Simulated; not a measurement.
# Br6Rb2U, PBE: a self-consistent calculation at fixed positions

Program: an electronic-structure code (development build), plane waves with its own PAW datasets. The cell matches entry 1530945 of the Crystallography Open Database, at 1.016 times its volume per atom.

## Input

Lengths are in Å, energies in eV and positions fractional. Keys for the starting density, mixing and convergence are left out.

```yaml
crystal:
  lattice:
    - [0.0, 5.49919104, 5.49919104]
    - [5.49919104, 0.0, 5.49919104]
    - [5.49919104, 5.49919104, 0.0]
  atoms:
    - { symbol: Br, position: [0.75, 0.25, 0.25] }
    - { symbol: Br, position: [0.25, 0.75, 0.25] }
    - { symbol: Br, position: [0.25, 0.75, 0.75] }
    - { symbol: Br, position: [0.75, 0.25, 0.75] }
    - { symbol: Br, position: [0.25, 0.25, 0.75] }
    - { symbol: Br, position: [0.75, 0.75, 0.25] }
    - { symbol: Rb, position: [0.25, 0.25, 0.25] }
    - { symbol: Rb, position: [0.75, 0.75, 0.75] }
    - { symbol: U, position: [0.0, 0.0, 0.0] }
kpoints:
  mp_grid: { grid: [3, 3, 3], shift: [0.0, 0.0, 0.0] }
magnetization:
  spin_polarized: true
scf:
  occupations: { method: fermi_dirac, width: 0.0195 }
hamiltonian:
  pseudopotentials: { kind: paw }
  xc: pbe
basis:
  ecutwfc: 420
```

## Result

- Free energy: -37338.5309 eV per cell, -4148.7257 eV per atom (its zero depends on the PAW datasets)
- Energy extrapolated to zero smearing: -37338.5308 eV per cell
- Valence electrons: 74
- k-points at the start of the run: 14 (the crystal's symmetry wasn't imposed)
- Spin: collinear
- Total spin moment of the cell: about 2.0 μB

Electrons near each atom are the smooth valence density's integral over a sphere (radii in Å: Br 1.40, Rb 1.40, U 1.40). The spheres may overlap, only waves up to 11 Å⁻¹ are summed, and the values aren't ionic charges. The spin moments are the program's own, from other spheres that don't overlap.

| Atom | Electrons | Spin moment, μB |
|---|---|---|
| Br 1 | 6.11 | -0.02 |
| Br 2 | 6.11 | -0.02 |
| Br 3 | 6.11 | -0.02 |
| Br 4 | 6.11 | -0.02 |
| Br 5 | 6.11 | -0.02 |
| Br 6 | 6.11 | -0.02 |
| Rb 7 | 7.42 | 0.00 |
| Rb 8 | 7.42 | 0.00 |
| U 9 | 10.92 | 1.91 |

Long-wave Fourier components of the smooth valence density, as the integral over the cell of the density times exp(-iG·r), in electrons:

| h k l | d, Å | Re | Im |
|---|---|---|---|
| 0 0 1 | 6.350 | 10.9 | 0.00 |
| 0 1 0 | 6.350 | 10.9 | 0.00 |
| 1 0 0 | 6.350 | 10.9 | 0.00 |
| 1 1 1 | 6.350 | 10.9 | 0.00 |
| 0 1 1 | 5.499 | 7.57 | 0.00 |
| 1 0 1 | 5.499 | 7.57 | 0.00 |
| 1 1 0 | 5.499 | 7.57 | 0.00 |
| 1 2 1 | 3.889 | 10.2 | 0.00 |
| 2 1 1 | 3.889 | 10.1 | 0.00 |
| 0 1 -1 | 3.889 | 10.2 | 0.00 |
| 1 0 -1 | 3.889 | 10.1 | 0.00 |
| 1 1 2 | 3.889 | 10.1 | 0.00 |
| 1 -1 0 | 3.889 | 10.2 | 0.00 |
| 1 1 -1 | 3.316 | 6.33 | 0.00 |

This state isn't known to be the ground state. An open f shell has many self-consistent states, and a run often ends in a higher one.
